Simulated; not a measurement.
# Ti2O10Fe4, PBE +U: a self-consistent calculation at fixed positions

Program: an electronic-structure code (development build), plane waves with its own PAW datasets. The cell matches entry 1535860 of the Crystallography Open Database, at 1.034 times its volume per atom.

## Input

Lengths are in Å, energies in eV and positions fractional. Keys for the starting density, mixing and convergence are left out.

```yaml
crystal:
  lattice:
    - [5.10700848, 2.54667872, 0.0]
    - [5.10700848, -2.54667872, 0.0]
    - [2.53376584, 0.0, -6.63526851]
  atoms:
    - { symbol: Ti, position: [0.0, 0.0, 0.0] }
    - { symbol: Ti, position: [0.0, 0.0, 0.5] }
    - { symbol: O, position: [0.2016, 0.7984, 0.25] }
    - { symbol: O, position: [0.7984, 0.2016, 0.75] }
    - { symbol: Fe, position: [0.3652, 0.365, 0.7273] }
    - { symbol: Fe, position: [0.635, 0.6348, 0.7727] }
    - { symbol: Fe, position: [0.6348, 0.635, 0.2727] }
    - { symbol: Fe, position: [0.365, 0.3652, 0.2273] }
    - { symbol: O, position: [0.5746, 0.2572, 0.4456] }
    - { symbol: O, position: [0.7428, 0.4254, 0.0544] }
    - { symbol: O, position: [0.4254, 0.7428, 0.5544] }
    - { symbol: O, position: [0.2572, 0.5746, 0.9456] }
    - { symbol: O, position: [0.3457, 0.0323, 0.8417] }
    - { symbol: O, position: [0.9677, 0.6543, 0.6583] }
    - { symbol: O, position: [0.6543, 0.9677, 0.1583] }
    - { symbol: O, position: [0.0323, 0.3457, 0.3417] }
kpoints:
  mp_grid: { grid: [4, 4, 3], shift: [0.0, 0.0, 0.5] }
magnetization:
  spin_polarized: true
scf:
  occupations: { method: fermi_dirac }
hamiltonian:
  pseudopotentials: { kind: paw }
  xc: pbe
  hubbard:
    projectors: all-electron-ortho-atomic
    sites:
      - { species: Fe, l: d, u: 6.35, j: 0.96 }
      - { species: Ti, l: d, u: 3.04, j: 0.5 }
basis:
  ecutwfc: 420
```

## Result

- Free energy: -28587.8083 eV per cell, -1786.7380 eV per atom (its zero depends on the PAW datasets)
- Energy extrapolated to zero smearing: -28587.8082 eV per cell
- Valence electrons: 148
- k-points at the start of the run: 26 (the crystal's symmetry wasn't imposed)
- Spin: collinear
- Total spin moment of the cell: about 0.0 μB

Electrons near each atom are the smooth valence density's integral over a sphere (radii in Å: Ti 1.40, O 0.95, Fe 1.40). The spheres may overlap, only waves up to 11 Å⁻¹ are summed, and the values aren't ionic charges. The spin moments are the program's own, from other spheres that don't overlap.

| Atom | Electrons | Spin moment, μB |
|---|---|---|
| Ti 1 | 11.34 | -0.06 |
| Ti 2 | 11.34 | 0.06 |
| O 3 | 5.74 | 0.00 |
| O 4 | 5.74 | 0.00 |
| Fe 5 | 15.85 | -3.78 |
| Fe 6 | 15.85 | 3.78 |
| Fe 7 | 15.85 | -3.78 |
| Fe 8 | 15.85 | 3.78 |
| O 9 | 5.73 | -0.05 |
| O 10 | 5.73 | 0.05 |
| O 11 | 5.73 | -0.05 |
| O 12 | 5.73 | 0.05 |
| O 13 | 5.75 | -0.01 |
| O 14 | 5.75 | 0.01 |
| O 15 | 5.75 | -0.01 |
| O 16 | 5.75 | 0.01 |

Long-wave Fourier components of the smooth valence density, as its integral over the cell times exp(-iG·r), in electrons:

| h k l | d, Å | Re | Im |
|---|---|---|---|
| 1 1 0 | 4.771 | 17.7 | 0.00 |
| 0 1 0 | 4.493 | -19.2 | 0.00 |
| 1 0 0 | 4.493 | -19.2 | 0.00 |
| 0 1 1 | 4.050 | -0.11 | 0.00 |
| 1 0 1 | 4.050 | 0.11 | 0.00 |
| 0 1 -1 | 3.460 | 1.01 | 0.00 |
| 1 0 -1 | 3.460 | -1.01 | 0.00 |
| 1 1 2 | 3.339 | 38.9 | 0.00 |
| 0 0 2 | 3.318 | -32.1 | 0.00 |
| 0 1 2 | 2.913 | 33.1 | 0.00 |
| 1 0 2 | 2.913 | 33.1 | 0.00 |
| 1 2 1 | 2.814 | 2.47 | 0.00 |
| 2 1 1 | 2.814 | -2.47 | 0.00 |
| 1 2 0 | 2.698 | 41.6 | 0.00 |

This state isn't known to be the ground state.
